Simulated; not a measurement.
# HgAg2Pb4, a composed functional: a self-consistent calculation at fixed positions

Program: an electronic-structure code (development build), plane waves with its own PAW datasets. The cell is a known structure type with other elements put in, at an estimated volume, with no exact symmetry. It was generated, and needn't be a real material.

## Input

Lengths are in Å, energies in eV and positions fractional. Keys for the starting density, mixing and convergence are left out.

```yaml
crystal:
  lattice:
    - [5.97415369, -0.01635213, -0.05331201]
    - [-0.01635213, 5.89265187, 0.07725935]
    - [-0.05331201, 0.07725935, 5.97632953]
  atoms:
    - { symbol: Hg, position: [0.981006, 0.978101, 0.979238] }
    - { symbol: Ag, position: [0.947254, 0.489065, 0.524705] }
    - { symbol: Ag, position: [0.48463, 0.983733, 0.511457] }
    - { symbol: Pb, position: [0.248909, 0.293381, 0.234353] }
    - { symbol: Pb, position: [0.248435, 0.743228, 0.760521] }
    - { symbol: Pb, position: [0.751713, 0.759011, 0.217693] }
    - { symbol: Pb, position: [0.730887, 0.258096, 0.754322] }
kpoints:
  mp_grid: { grid: [3, 3, 3], shift: [0.0, 0.0, 0.0] }
magnetization:
  spin_polarized: false
scf:
  occupations: { method: fermi_dirac }
  lower_state_search: "off"
hamiltonian:
  pseudopotentials: { kind: paw }
  xc: { exchange: { b88: 0.39, rpbe: 0.61 }, correlation: pbe }
basis:
  ecutwfc: 420
```

## Result

- Free energy: -76767.8808 eV per cell, -10966.8401 eV per atom (its zero depends on the PAW datasets)
- Energy extrapolated to zero smearing: -76767.8179 eV per cell
- Valence electrons: 114
- k-points at the start of the run: 14
- Spin: not polarised

Electrons near each atom are the smooth valence density's integral over a sphere (radii in Å: Hg 1.40, Ag 1.40, Pb 1.40). The spheres may overlap, only waves up to 11 Å⁻¹ are summed, and the values aren't ionic charges.

| Atom | Electrons |
|---|---|
| Hg 1 | 19.07 |
| Ag 2 | 18.39 |
| Ag 3 | 18.26 |
| Pb 4 | 11.97 |
| Pb 5 | 12.20 |
| Pb 6 | 12.25 |
| Pb 7 | 12.30 |

Long-wave Fourier components of the smooth valence density, as its integral over the cell times exp(-iG·r), in electrons:

| h k l | d, Å | Re | Im |
|---|---|---|---|
| 0 0 1 | 5.974 | -11.7 | 6.41 |
| 1 0 0 | 5.973 | 15.5 | 5.89 |
| 0 1 0 | 5.891 | 13.7 | 3.37 |
| 1 0 -1 | 4.262 | 17.2 | -2.86 |
| 0 1 1 | 4.250 | 15.0 | 4.95 |
| 1 -1 0 | 4.205 | -14.7 | -2.34 |
| 1 0 1 | 4.187 | 15.1 | 0.91 |
| 1 1 0 | 4.184 | -13.6 | -0.59 |
| 0 1 -1 | 4.141 | 14.8 | 1.12 |
| 1 -1 -1 | 3.490 | 38.2 | 38.3 |
| 1 1 1 | 3.437 | 39.8 | 43.9 |
| 1 1 -1 | 3.417 | 35.1 | -19.9 |
| 1 -1 1 | 3.390 | 46.3 | -30.5 |
| 0 0 2 | 2.987 | 7.50 | -5.48 |

This state isn't known to be the ground state.
